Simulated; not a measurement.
# LaRh2Ge2, PBE: a self-consistent calculation at fixed positions

Program: an electronic-structure code (development build), plane waves with its own PAW datasets. The cell is a known structure type with other elements put in, at an estimated volume. It was generated, and needn't be a real material.

## Input

Lengths are in Å, energies in eV and positions fractional. Keys for the starting density, mixing and convergence are left out.

```yaml
crystal:
  lattice:
    - [0.0, 4.221521, 0.0]
    - [4.221521, 0.0, 0.0]
    - [2.110761, 2.110761, -4.977565]
  atoms:
    - { symbol: La, position: [0.0, 0.0, 0.0] }
    - { symbol: Rh, position: [0.75, 0.25, 0.5] }
    - { symbol: Rh, position: [0.25, 0.75, 0.5] }
    - { symbol: Ge, position: [0.375, 0.375, 0.25] }
    - { symbol: Ge, position: [0.625, 0.625, 0.75] }
kpoints:
  mp_grid: { grid: [5, 5, 4], shift: [0.5, 0.5, 0.0] }
magnetization:
  spin_polarized: false
scf:
  occupations: { method: fermi_dirac, width: 0.0357 }
  lower_state_search: "off"
hamiltonian:
  pseudopotentials: { kind: paw }
  xc: pbe
basis:
  ecutwfc: 420
```

## Result

- Free energy: -27650.0603 eV per cell, -5530.0121 eV per atom (its zero depends on the PAW datasets)
- Energy extrapolated to zero smearing: -27650.0495 eV per cell
- Valence electrons: 73
- k-points at the start of the run: 33
- Spin: not polarised

Electrons near each atom are the smooth valence density's integral over a sphere (radii in Å: La 1.40, Rh 1.40, Ge 1.40). The spheres may overlap, only waves up to 11 Å⁻¹ are summed, and the values aren't ionic charges.

| Atom | Electrons |
|---|---|
| La 1 | 8.28 |
| Rh 2 | 16.55 |
| Rh 3 | 16.55 |
| Ge 4 | 13.47 |
| Ge 5 | 13.47 |

Long-wave Fourier components of the smooth valence density, as its integral over the cell times exp(-iG·r), in electrons:

| h k l | d, Å | Re | Im |
|---|---|---|---|
| 0 0 1 | 4.978 | -21.1 | 0.00 |
| 0 1 0 | 3.886 | -9.75 | 0.00 |
| 0 1 1 | 3.886 | -9.75 | 0.00 |
| 1 0 0 | 3.886 | -9.75 | 0.00 |
| 1 0 1 | 3.886 | -9.75 | 0.00 |
| 1 1 1 | 2.985 | 1.83 | 0.00 |
| 1 -1 0 | 2.985 | 1.82 | 0.00 |
| 0 1 -1 | 2.609 | 15.6 | 0.00 |
| 1 0 -1 | 2.609 | 15.6 | 0.00 |
| 0 1 2 | 2.609 | 15.6 | 0.00 |
| 1 0 2 | 2.609 | 15.6 | 0.00 |
| 1 1 0 | 2.560 | 21.3 | 0.00 |
| 1 1 2 | 2.560 | 21.3 | 0.00 |
| 1 -1 1 | 2.560 | 21.3 | 0.00 |

This state isn't known to be the ground state.
